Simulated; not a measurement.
# Fe6Os8, r2SCAN: a self-consistent calculation at fixed positions

Program: an electronic-structure code (development build), plane waves with its own PAW datasets. The cell is a known structure type with other elements put in, at an estimated volume. It was generated, and needn't be a real material.

## Input

Lengths are in Å, energies in eV and positions fractional. Keys for the starting density, mixing and convergence are left out.

```yaml
crystal:
  lattice:
    - [0.0, 4.67421426, 4.67421426]
    - [4.67421426, 0.0, 4.67421426]
    - [4.67421426, 4.67421426, 0.0]
  atoms:
    - { symbol: Fe, position: [0.0, 0.0, 0.0] }
    - { symbol: Fe, position: [0.25, 0.25, 0.25] }
    - { symbol: Fe, position: [0.625, 0.625, 0.625] }
    - { symbol: Fe, position: [0.125, 0.625, 0.625] }
    - { symbol: Fe, position: [0.625, 0.625, 0.125] }
    - { symbol: Fe, position: [0.625, 0.125, 0.625] }
    - { symbol: Os, position: [0.37987, 0.37987, 0.37987] }
    - { symbol: Os, position: [0.38961, 0.87013, 0.87013] }
    - { symbol: Os, position: [0.37987, 0.37987, 0.86039] }
    - { symbol: Os, position: [0.87013, 0.38961, 0.87013] }
    - { symbol: Os, position: [0.86039, 0.37987, 0.37987] }
    - { symbol: Os, position: [0.87013, 0.87013, 0.87013] }
    - { symbol: Os, position: [0.37987, 0.86039, 0.37987] }
    - { symbol: Os, position: [0.87013, 0.87013, 0.38961] }
kpoints:
  mp_grid: { grid: [4, 4, 4], shift: [0.0, 0.0, 0.0] }
magnetization:
  spin_polarized: false
scf:
  occupations: { method: gaussian, width: 0.0967 }
  lower_state_search: "off"
hamiltonian:
  pseudopotentials: { kind: paw }
  xc: r2scan
basis:
  ecutwfc: 500
```

## Result

- Free energy: -118071.8130 eV per cell, -8433.7009 eV per atom (its zero depends on the PAW datasets)
- Energy extrapolated to zero smearing: -118071.7708 eV per cell
- Valence electrons: 224
- k-points at the start of the run: 8
- Spin: not polarised

Electrons near each atom are the smooth valence density's integral over a sphere (radii in Å: Fe 1.40, Os 1.40). The spheres may overlap, only waves up to 11 Å⁻¹ are summed, and the values aren't ionic charges.

| Atom | Electrons |
|---|---|
| Fe 1 | 17.86 |
| Fe 2 | 17.86 |
| Fe 3 | 17.25 |
| Fe 4 | 17.25 |
| Fe 5 | 17.25 |
| Fe 6 | 17.25 |
| Os 7 | 15.20 |
| Os 8 | 15.20 |
| Os 9 | 15.20 |
| Os 10 | 15.20 |
| Os 11 | 15.20 |
| Os 12 | 15.20 |
| Os 13 | 15.20 |
| Os 14 | 15.20 |

Long-wave Fourier components of the smooth valence density, as its integral over the cell times exp(-iG·r), in electrons:

| h k l | d, Å | Re | Im |
|---|---|---|---|
| 0 0 1 | 5.397 | -9.36 | 9.36 |
| 0 1 0 | 5.397 | -9.36 | 9.36 |
| 1 0 0 | 5.397 | -9.36 | 9.36 |
| 1 1 1 | 5.397 | -9.36 | -9.36 |
| 0 1 -1 | 3.305 | 24.5 | 0.00 |
| 1 0 -1 | 3.305 | 24.5 | 0.00 |
| 1 1 2 | 3.305 | 24.5 | 0.00 |
| 1 2 1 | 3.305 | 24.5 | 0.00 |
| 1 -1 0 | 3.305 | 24.5 | 0.00 |
| 2 1 1 | 3.305 | 24.5 | 0.00 |
| 0 1 2 | 2.819 | 26.0 | 26.0 |
| 0 2 1 | 2.819 | 26.0 | 26.0 |
| 1 0 2 | 2.819 | 26.0 | 26.0 |
| 1 1 -1 | 2.819 | 26.0 | -26.0 |

This state isn't known to be the ground state.
